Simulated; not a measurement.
# S8Mg2Sc4, r2SCAN: a self-consistent calculation at fixed positions

Program: an electronic-structure code (development build), plane waves with its own PAW datasets. The cell is strained, with displaced atoms. It was generated, and needn't be a real material.

## Input

Lengths are in Å, energies in eV and positions fractional. Keys for the starting density, mixing and convergence are left out.

```yaml
crystal:
  lattice:
    - [-0.098952, 5.316794, 5.260261]
    - [5.339555, -0.00516, 5.166469]
    - [5.385706, 5.269153, -0.051311]
  atoms:
    - { symbol: S, position: [0.371913, 0.338828, 0.407806] }
    - { symbol: S, position: [0.396127, 0.893652, 0.865958] }
    - { symbol: S, position: [0.34733, 0.419371, 0.867499] }
    - { symbol: S, position: [0.87121, 0.418052, 0.830968] }
    - { symbol: S, position: [0.871653, 0.410649, 0.408124] }
    - { symbol: S, position: [0.868839, 0.885815, 0.864987] }
    - { symbol: S, position: [0.388298, 0.869849, 0.375282] }
    - { symbol: S, position: [0.858084, 0.891713, 0.400723] }
    - { symbol: Mg, position: [0.015721, 0.02811, 0.956407] }
    - { symbol: Mg, position: [0.228816, 0.260566, 0.269817] }
    - { symbol: Sc, position: [0.611196, 0.654981, 0.609611] }
    - { symbol: Sc, position: [0.137889, 0.547163, 0.642366] }
    - { symbol: Sc, position: [0.618604, 0.634882, 0.110764] }
    - { symbol: Sc, position: [0.708668, 0.064952, 0.631704] }
kpoints:
  mp_grid: { grid: [3, 3, 3], shift: [0.5, 0.5, 0.5] }
magnetization:
  spin_polarized: false
scf:
  occupations: { method: fermi_dirac }
  lower_state_search: "off"
hamiltonian:
  pseudopotentials: { kind: paw }
  xc: r2scan
basis:
  ecutwfc: 500
```

## Result

- Free energy: -19686.1516 eV per cell, -1406.1537 eV per atom (its zero depends on the PAW datasets)
- Energy extrapolated to zero smearing: -19686.1515 eV per cell
- Valence electrons: 112
- k-points at the start of the run: 14
- Spin: not polarised

Electrons near each atom are the smooth valence density's integral over a sphere (radii in Å: S 1.32, Mg 1.40, Sc 1.40). The spheres may overlap, only waves up to 11 Å⁻¹ are summed, and the values aren't ionic charges.

| Atom | Electrons |
|---|---|
| S 1 | 5.49 |
| S 2 | 5.48 |
| S 3 | 5.44 |
| S 4 | 5.66 |
| S 5 | 5.48 |
| S 6 | 5.65 |
| S 7 | 5.43 |
| S 8 | 5.52 |
| Mg 9 | 9.07 |
| Mg 10 | 9.39 |
| Sc 11 | 9.65 |
| Sc 12 | 9.85 |
| Sc 13 | 9.33 |
| Sc 14 | 10.00 |

Long-wave Fourier components of the smooth valence density, as the integral over the cell of the density times exp(-iG·r), in electrons:

| h k l | d, Å | Re | Im |
|---|---|---|---|
| 1 0 0 | 6.228 | -1.07 | 5.17 |
| 0 0 1 | 6.154 | -8.36 | 11.2 |
| 0 1 0 | 6.083 | -4.13 | 4.52 |
| 1 1 1 | 6.077 | -1.28 | -4.31 |
| 0 1 1 | 5.410 | -0.58 | 2.41 |
| 1 0 1 | 5.295 | -3.88 | 2.48 |
| 1 1 0 | 5.237 | -7.69 | -3.19 |
| 1 0 -1 | 3.815 | 14.0 | -6.42 |
| 1 -1 0 | 3.803 | 18.5 | 15.5 |
| 1 1 2 | 3.766 | 14.2 | -1.79 |
| 2 1 1 | 3.738 | 13.9 | -4.52 |
| 1 2 1 | 3.713 | 12.1 | -2.37 |
| 0 1 -1 | 3.709 | 14.0 | 0.37 |
| 1 -1 -1 | 3.283 | 19.5 | 7.63 |

This state isn't known to be the ground state.
